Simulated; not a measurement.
# Tl4Pd2Sr2, r2SCAN: a self-consistent calculation at fixed positions

Program: an electronic-structure code (development build), plane waves with its own PAW datasets. The cell is strained, with displaced atoms. It was generated, and needn't be a real material.

## Input

Lengths are in Å, energies in eV and positions fractional. Keys for the starting density, mixing and convergence are left out.

```yaml
crystal:
  lattice:
    - [4.619557, -0.01137, 0.047008]
    - [2.323697, -5.613897, 0.031181]
    - [-0.085191, 0.011365, -8.348704]
  atoms:
    - { symbol: Tl, position: [0.158686, 0.68568, 0.446899] }
    - { symbol: Tl, position: [0.869751, 0.286778, 0.948608] }
    - { symbol: Tl, position: [0.845691, 0.295044, 0.540508] }
    - { symbol: Tl, position: [0.136658, 0.71012, 0.054346] }
    - { symbol: Pd, position: [0.272487, 0.44072, 0.748201] }
    - { symbol: Pd, position: [0.699866, 0.549629, 0.242749] }
    - { symbol: Sr, position: [0.415822, 0.126103, 0.248571] }
    - { symbol: Sr, position: [0.57502, 0.858307, 0.744185] }
kpoints:
  mp_grid: { grid: [4, 3, 2], shift: [0.0, 0.0, 0.0] }
magnetization:
  spin_polarized: false
scf:
  occupations: { method: fermi_dirac, width: 0.1171 }
  lower_state_search: "off"
hamiltonian:
  pseudopotentials: { kind: paw }
  xc: r2scan
basis:
  ecutwfc: 500
```

## Result

- Free energy: -66920.0143 eV per cell, -8365.0018 eV per atom (its zero depends on the PAW datasets)
- Energy extrapolated to zero smearing: -66919.9278 eV per cell
- Valence electrons: 108
- k-points at the start of the run: 14
- Spin: not polarised

Electrons near each atom are the smooth valence density's integral over a sphere (radii in Å: Tl 1.40, Pd 1.40, Sr 1.40). The spheres may overlap, only waves up to 11 Å⁻¹ are summed, and the values aren't ionic charges.

| Atom | Electrons |
|---|---|
| Tl 1 | 11.34 |
| Tl 2 | 11.32 |
| Tl 3 | 11.33 |
| Tl 4 | 11.33 |
| Pd 5 | 17.24 |
| Pd 6 | 17.27 |
| Sr 7 | 8.00 |
| Sr 8 | 7.99 |

Long-wave Fourier components of the smooth valence density, as its integral over the cell times exp(-iG·r), in electrons:

| h k l | d, Å | Re | Im |
|---|---|---|---|
| 0 0 1 | 8.347 | 0.08 | -1.09 |
| 0 1 0 | 5.608 | -32.1 | -0.90 |
| 0 1 -1 | 4.661 | -10.2 | 0.07 |
| 0 1 1 | 4.649 | 12.7 | 0.98 |
| 1 1 0 | 4.278 | 6.42 | -0.90 |
| 1 0 0 | 4.263 | 5.17 | -1.28 |
| 0 0 2 | 4.174 | -11.5 | -1.27 |
| 1 1 -1 | 3.838 | 14.0 | 2.10 |
| 1 0 -1 | 3.825 | -11.0 | -1.44 |
| 1 1 1 | 3.777 | -15.0 | -4.31 |
| 1 0 1 | 3.770 | 14.3 | 2.24 |
| 0 1 -2 | 3.353 | 8.13 | -1.05 |
| 0 1 2 | 3.344 | 11.6 | -0.29 |
| 1 1 -2 | 3.018 | 24.5 | 0.07 |

This state isn't known to be the ground state.
